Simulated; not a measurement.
# Mo2Te6Rh2, r2SCAN +U: a self-consistent calculation at fixed positions

Program: an electronic-structure code (development build), plane waves with its own PAW datasets. The cell is a known structure type with other elements put in, at an estimated volume. It was generated, and needn't be a real material.

## Input

Lengths are in Å, energies in eV and positions fractional. Keys for the starting density, mixing and convergence are left out.

```yaml
crystal:
  lattice:
    - [7.4235907, 0.0, 0.0]
    - [0.0, 3.63311998, 0.0]
    - [-3.27823667, 0.0, 9.43502617]
  atoms:
    - { symbol: Mo, position: [0.3339, 0.3443, 0.30055] }
    - { symbol: Mo, position: [0.6661, 0.8443, 0.69945] }
    - { symbol: Te, position: [0.9392, 0.362, 0.1864] }
    - { symbol: Te, position: [0.0608, 0.862, 0.8136] }
    - { symbol: Te, position: [0.4835, 0.863, 0.1588] }
    - { symbol: Te, position: [0.5165, 0.363, 0.8412] }
    - { symbol: Te, position: [0.7177, 0.367, 0.497] }
    - { symbol: Te, position: [0.2823, 0.867, 0.503] }
    - { symbol: Rh, position: [0.1151, 0.863, 0.0891] }
    - { symbol: Rh, position: [0.8849, 0.363, 0.9109] }
kpoints:
  mp_grid: { grid: [3, 5, 2], shift: [0.5, 0.0, 0.0] }
magnetization:
  spin_polarized: false
scf:
  occupations: { method: fermi_dirac, width: 0.1145 }
  lower_state_search: "off"
hamiltonian:
  pseudopotentials: { kind: paw }
  xc: r2scan
  hubbard:
    projectors: all-electron-ortho-atomic
    sites: [{ species: Rh, l: d, u_eff: 1.14 }]
basis:
  ecutwfc: 500
```

## Result

- Free energy: -64735.3082 eV per cell, -6473.5308 eV per atom (its zero depends on the PAW datasets)
- Energy extrapolated to zero smearing: -64735.1621 eV per cell
- Valence electrons: 158
- k-points at the start of the run: 12
- Spin: not polarised

Electrons near each atom are the smooth valence density's integral over a sphere (radii in Å: Mo 1.40, Te 1.40, Rh 1.40). The spheres may overlap, only waves up to 11 Å⁻¹ are summed, and the values aren't ionic charges.

| Atom | Electrons |
|---|---|
| Mo 1 | 12.53 |
| Mo 2 | 12.53 |
| Te 3 | 14.18 |
| Te 4 | 14.18 |
| Te 5 | 14.16 |
| Te 6 | 14.16 |
| Te 7 | 14.11 |
| Te 8 | 14.11 |
| Rh 9 | 16.52 |
| Rh 10 | 16.52 |

Eigenvalues of the Hubbard occupation matrices (for one spin):

- Rh 9 4d: 0.79 0.81 0.83 0.87 0.92
- Rh 10 4d: 0.79 0.81 0.83 0.87 0.92

Long-wave Fourier components of the smooth valence density, as its integral over the cell times exp(-iG·r), in electrons:

| h k l | d, Å | Re | Im |
|---|---|---|---|
| 0 0 1 | 9.435 | 17.1 | 0.00 |
| 1 0 0 | 7.012 | 3.18 | 0.00 |
| 1 0 -1 | 6.796 | 47.4 | 0.00 |
| 1 0 1 | 4.909 | 1.03 | 0.00 |
| 0 0 2 | 4.718 | -7.72 | 0.00 |
| 1 0 -2 | 4.692 | 9.17 | 0.00 |
| 2 0 -1 | 3.708 | 23.7 | 0.00 |
| 2 0 0 | 3.506 | 10.8 | 0.00 |
| 1 0 2 | 3.428 | 3.30 | 0.00 |
| 2 0 -2 | 3.398 | -14.1 | 0.00 |
| 0 1 1 | 3.390 | -5.82 | 2.28 |
| 0 1 -1 | 3.390 | 5.82 | -2.28 |
| 1 0 -3 | 3.303 | 6.42 | 0.00 |
| 1 1 0 | 3.226 | 21.3 | -21.1 |

This state isn't known to be the ground state.
